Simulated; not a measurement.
# Ag2Cd2, a composed functional: a self-consistent calculation at fixed positions

Program: an electronic-structure code (development build), plane waves with its own PAW datasets. The cell is strained, with displaced atoms. It was generated, and needn't be a real material.

## Input

Lengths are in Å, energies in eV and positions fractional. Keys for the starting density, mixing and convergence are left out.

```yaml
crystal:
  lattice:
    - [3.271823, -0.00581, -3.279456]
    - [-0.002148, 3.30685, 0.003662]
    - [3.299513, 0.001514, 3.307145]
  atoms:
    - { symbol: Ag, position: [0.990236, 0.989431, 0.985679] }
    - { symbol: Ag, position: [0.434828, 0.054812, 0.458111] }
    - { symbol: Cd, position: [0.958276, 0.468898, 0.493086] }
    - { symbol: Cd, position: [0.486133, 0.479542, 0.981274] }
kpoints:
  mp_grid: { grid: [2, 3, 2], shift: [0, 0, 0] }
magnetization:
  spin_polarized: false
scf:
  occupations: { method: gaussian, width: 0.1646 }
hamiltonian:
  pseudopotentials: { kind: paw }
  xc:
    exchange: pbe
    correlation: pbe
    exx: { coeff: 0.395, omega: 0.16 }
basis:
  ecutwfc: 420
```

## Result

The hybrid ran on the mesh above. Its free energy and density were then corrected to a 4×5×4 mesh, by adding the change that a PBE run showed between the two meshes.

- Free energy: -31712.1124 eV per cell, -7928.0281 eV per atom (its zero depends on the PAW datasets)
- Valence electrons: 78
- k-points at the start of the run: 8
- Spin: not polarised

Electrons near each atom are the smooth valence density's integral over a sphere (radii in Å: Ag 1.40, Cd 1.40). The spheres may overlap, only waves up to 11 Å⁻¹ are summed, and the values aren't ionic charges.

| Atom | Electrons |
|---|---|
| Ag 1 | 18.18 |
| Ag 2 | 18.22 |
| Cd 3 | 18.85 |
| Cd 4 | 18.84 |

Long-wave Fourier components of the smooth valence density, as its integral over the cell times exp(-iG·r), in electrons:

| h k l | d, Å | Re | Im |
|---|---|---|---|
| 0 0 1 | 4.672 | 0.39 | -1.48 |
| 1 0 0 | 4.632 | 0.78 | -2.49 |
| 0 1 0 | 3.307 | -2.01 | -8.32 |
| 1 0 -1 | 3.293 | -1.39 | -1.09 |
| 1 0 1 | 3.286 | -3.73 | 3.25 |
| 0 1 1 | 2.700 | -0.08 | 2.68 |
| 0 1 -1 | 2.698 | 1.95 | 8.13 |
| 1 -1 0 | 2.695 | 3.18 | -9.37 |
| 1 1 0 | 2.688 | 0.92 | -2.10 |
| 1 -1 -1 | 2.336 | 40.7 | 2.32 |
| 0 0 2 | 2.336 | 40.3 | 10.4 |
| 1 -1 1 | 2.332 | 37.1 | 11.5 |
| 1 1 -1 | 2.331 | 40.9 | 3.87 |
| 1 1 1 | 2.329 | 39.3 | 14.2 |

This state isn't known to be the ground state.
